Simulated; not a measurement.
# P3SiGa2Mn3, PBEsol: a self-consistent calculation at fixed positions

Program: an electronic-structure code (development build), plane waves with its own PAW datasets. The cell is a known structure type with other elements put in, at an estimated volume. It was generated, and needn't be a real material.

## Input

Lengths are in Å, energies in eV and positions fractional. Keys for the starting density, mixing and convergence are left out.

```yaml
crystal:
  lattice:
    - [3.268027, 5.660387, 0.0]
    - [-3.268027, 5.660387, 0.0]
    - [0.0, 0.0, 3.988732]
  atoms:
    - { symbol: P, position: [0.566, 0.434, 0.5] }
    - { symbol: P, position: [0.434, 0.0, 0.5] }
    - { symbol: P, position: [0.0, 0.566, 0.5] }
    - { symbol: Si, position: [0.0, 0.0, 0.5] }
    - { symbol: Ga, position: [0.3333, 0.3334, 0.0] }
    - { symbol: Ga, position: [0.6667, 0.6666, 0.0] }
    - { symbol: Mn, position: [0.249, 0.751, 0.0] }
    - { symbol: Mn, position: [0.751, 0.0, 0.0] }
    - { symbol: Mn, position: [0.0, 0.249, 0.0] }
kpoints:
  mp_grid: { grid: [3, 3, 5], shift: [0.0, 0.0, 0.5] }
magnetization:
  spin_polarized: false
scf:
  occupations: { method: fermi_dirac }
  lower_state_search: "off"
hamiltonian:
  pseudopotentials: { kind: paw }
  xc: pbesol
basis:
  ecutwfc: 420
```

## Result

- Free energy: -21928.3877 eV per cell, -2436.4875 eV per atom (its zero depends on the PAW datasets)
- Energy extrapolated to zero smearing: -21928.1422 eV per cell
- Valence electrons: 90
- k-points at the start of the run: 12
- Spin: not polarised

Electrons near each atom are the smooth valence density's integral over a sphere (radii in Å: P 1.39, Si 1.40, Ga 1.40, Mn 1.40). The spheres may overlap, only waves up to 11 Å⁻¹ are summed, and the values aren't ionic charges.

| Atom | Electrons |
|---|---|
| P 1 | 4.10 |
| P 2 | 4.10 |
| P 3 | 4.10 |
| Si 4 | 3.36 |
| Ga 5 | 12.15 |
| Ga 6 | 12.15 |
| Mn 7 | 14.37 |
| Mn 8 | 14.37 |
| Mn 9 | 14.37 |

Long-wave Fourier components of the smooth valence density, as its integral over the cell times exp(-iG·r), in electrons:

| h k l | d, Å | Re | Im |
|---|---|---|---|
| 0 1 0 | 5.660 | 1.73 | 0.00 |
| 1 0 0 | 5.660 | 1.75 | 0.00 |
| 1 1 0 | 5.660 | 1.75 | 0.00 |
| 0 0 1 | 3.989 | 46.7 | 0.00 |
| 1 -1 0 | 3.268 | 7.12 | 18.6 |
| 1 2 0 | 3.268 | 7.12 | 18.6 |
| 2 1 0 | 3.268 | 7.12 | -18.6 |
| 0 1 1 | 3.260 | 1.96 | 0.00 |
| 0 1 -1 | 3.260 | 1.96 | 0.00 |
| 1 0 1 | 3.260 | 1.97 | 0.00 |
| 1 0 -1 | 3.260 | 1.97 | 0.00 |
| 1 1 1 | 3.260 | 1.97 | 0.00 |
| 1 1 -1 | 3.260 | 1.97 | 0.00 |
| 0 2 0 | 2.830 | -14.4 | 0.00 |

This state isn't known to be the ground state.
